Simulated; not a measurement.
# YNb6Sn6, r2SCAN: a self-consistent calculation at fixed positions

Program: an electronic-structure code (development build), plane waves with its own PAW datasets. The cell is strained, with displaced atoms. It was generated, and needn't be a real material.

## Input

Lengths are in Å, energies in eV and positions fractional. Keys for the starting density, mixing and convergence are left out.

```yaml
crystal:
  lattice:
    - [2.89257, 4.902435, -0.022132]
    - [-2.917716, 4.916953, -0.016158]
    - [-0.00987, -0.036527, 9.392587]
  atoms:
    - { symbol: "Y", position: [0.983927, 0.016853, 0.476439] }
    - { symbol: Nb, position: [0.497397, 0.461637, 0.275032] }
    - { symbol: Nb, position: [0.480824, 0.023582, 0.243413] }
    - { symbol: Nb, position: [0.984884, 0.479197, 0.266819] }
    - { symbol: Nb, position: [0.98571, 0.548093, 0.733655] }
    - { symbol: Nb, position: [0.472464, 0.05059, 0.734057] }
    - { symbol: Nb, position: [0.488892, 0.488954, 0.756944] }
    - { symbol: Sn, position: [0.021485, 0.003285, 0.166983] }
    - { symbol: Sn, position: [0.015562, 0.98791, 0.846983] }
    - { symbol: Sn, position: [0.663806, 0.670451, 0.006376] }
    - { symbol: Sn, position: [0.327615, 0.326607, 0.001402] }
    - { symbol: Sn, position: [0.687985, 0.674668, 0.489299] }
    - { symbol: Sn, position: [0.330581, 0.337811, 0.52014] }
kpoints:
  mp_grid: { grid: [4, 4, 2], shift: [0.0, 0.0, 0.5] }
magnetization:
  spin_polarized: false
scf:
  occupations: { method: fermi_dirac }
  lower_state_search: "off"
hamiltonian:
  pseudopotentials: { kind: paw }
  xc: r2scan
basis:
  ecutwfc: 500
```

## Result

- Free energy: -67474.3158 eV per cell, -5190.3320 eV per atom (its zero depends on the PAW datasets)
- Energy extrapolated to zero smearing: -67474.2190 eV per cell
- Valence electrons: 173
- k-points at the start of the run: 16
- Spin: not polarised

Electrons near each atom are the smooth valence density's integral over a sphere (radii in Å: Y 1.40, Nb 1.40, Sn 1.40). The spheres may overlap, only waves up to 11 Å⁻¹ are summed, and the values aren't ionic charges.

| Atom | Electrons |
|---|---|
| Y 1 | 8.87 |
| Nb 2 | 11.51 |
| Nb 3 | 11.56 |
| Nb 4 | 11.53 |
| Nb 5 | 11.48 |
| Nb 6 | 11.58 |
| Nb 7 | 11.54 |
| Sn 8 | 12.46 |
| Sn 9 | 12.36 |
| Sn 10 | 12.36 |
| Sn 11 | 12.44 |
| Sn 12 | 12.66 |
| Sn 13 | 12.81 |

Long-wave Fourier components of the smooth valence density, as its integral over the cell times exp(-iG·r), in electrons:

| h k l | d, Å | Re | Im |
|---|---|---|---|
| 0 0 1 | 9.392 | -0.36 | -1.88 |
| 0 1 0 | 5.011 | -11.0 | -6.07 |
| 1 0 0 | 4.989 | -10.4 | -3.48 |
| 1 1 0 | 4.910 | -14.3 | 4.42 |
| 0 0 2 | 4.696 | -16.3 | 1.95 |
| 0 1 -1 | 4.426 | 9.83 | 3.19 |
| 0 1 1 | 4.418 | 3.87 | -1.20 |
| 1 0 -1 | 4.417 | -0.60 | -1.34 |
| 1 0 1 | 4.396 | 5.21 | -4.64 |
| 1 1 -1 | 4.365 | 13.5 | -1.91 |
| 1 1 1 | 4.337 | -1.27 | -3.82 |
| 0 1 -2 | 3.430 | -2.01 | 6.21 |
| 1 0 -2 | 3.429 | 0.03 | 0.77 |
| 0 1 2 | 3.423 | -6.83 | 2.52 |

This state isn't known to be the ground state.
